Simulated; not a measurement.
# Ir4Lu4Si4, LDA: a self-consistent calculation at fixed positions

Program: an electronic-structure code (development build), plane waves with its own PAW datasets. The cell is strained, with displaced atoms. It was generated, and needn't be a real material.

## Input

Lengths are in Å, energies in eV and positions fractional. Keys for the starting density, mixing and convergence are left out.

```yaml
crystal:
  lattice:
    - [6.507497, 0.072785, -0.004141]
    - [0.045261, 4.145173, 0.098768]
    - [-0.004631, 0.177634, 7.477188]
  atoms:
    - { symbol: Ir, position: [0.317558, 0.238048, 0.44199] }
    - { symbol: Ir, position: [0.157298, 0.730945, 0.972871] }
    - { symbol: Ir, position: [0.836995, 0.258151, 0.061004] }
    - { symbol: Ir, position: [0.665724, 0.748629, 0.565833] }
    - { symbol: Lu, position: [0.981842, 0.24836, 0.672597] }
    - { symbol: Lu, position: [0.507224, 0.823722, 0.172418] }
    - { symbol: Lu, position: [0.484566, 0.225812, 0.812853] }
    - { symbol: Lu, position: [0.987617, 0.758378, 0.306639] }
    - { symbol: Si, position: [0.177731, 0.219418, 0.077673] }
    - { symbol: Si, position: [0.299745, 0.801382, 0.632316] }
    - { symbol: Si, position: [0.721167, 0.243002, 0.393545] }
    - { symbol: Si, position: [0.800785, 0.76712, 0.860963] }
kpoints:
  mp_grid: { grid: [3, 4, 3], shift: [0.0, 0.0, 0.0] }
magnetization:
  spin_polarized: false
scf:
  occupations: { method: fermi_dirac }
  lower_state_search: "off"
hamiltonian:
  pseudopotentials: { kind: paw }
  xc: lda
basis:
  ecutwfc: 420
```

## Result

- Free energy: -107070.6653 eV per cell, -8922.5554 eV per atom (its zero depends on the PAW datasets)
- Energy extrapolated to zero smearing: -107070.5753 eV per cell
- Valence electrons: 184
- k-points at the start of the run: 19
- Spin: not polarised

Electrons near each atom are the smooth valence density's integral over a sphere (radii in Å: Ir 1.40, Lu 1.40, Si 1.40). The spheres may overlap, only waves up to 11 Å⁻¹ are summed, and the values aren't ionic charges.

| Atom | Electrons |
|---|---|
| Ir 1 | 16.10 |
| Ir 2 | 16.48 |
| Ir 3 | 16.29 |
| Ir 4 | 16.29 |
| Lu 5 | 23.18 |
| Lu 6 | 23.08 |
| Lu 7 | 23.16 |
| Lu 8 | 23.17 |
| Si 9 | 4.53 |
| Si 10 | 3.88 |
| Si 11 | 3.79 |
| Si 12 | 3.86 |

Long-wave Fourier components of the smooth valence density, as its integral over the cell times exp(-iG·r), in electrons:

| h k l | d, Å | Re | Im |
|---|---|---|---|
| 0 0 1 | 7.471 | 2.03 | -1.45 |
| 1 0 0 | 6.506 | 3.07 | 3.01 |
| 1 0 -1 | 4.911 | -6.85 | 1.96 |
| 1 0 1 | 4.902 | -7.57 | -6.81 |
| 0 1 0 | 4.141 | 13.4 | -2.11 |
| 0 0 2 | 3.735 | -12.0 | -10.6 |
| 0 1 1 | 3.697 | 49.6 | -1.96 |
| 0 1 -1 | 3.551 | -45.3 | 9.28 |
| 1 1 0 | 3.529 | -14.2 | -0.03 |
| 1 -1 0 | 3.459 | -8.50 | -1.13 |
| 2 0 0 | 3.253 | 45.0 | 7.16 |
| 1 0 -2 | 3.242 | -18.6 | -3.23 |
| 1 1 1 | 3.241 | 26.8 | 7.79 |
| 1 0 2 | 3.237 | 22.4 | -6.48 |

This state isn't known to be the ground state.
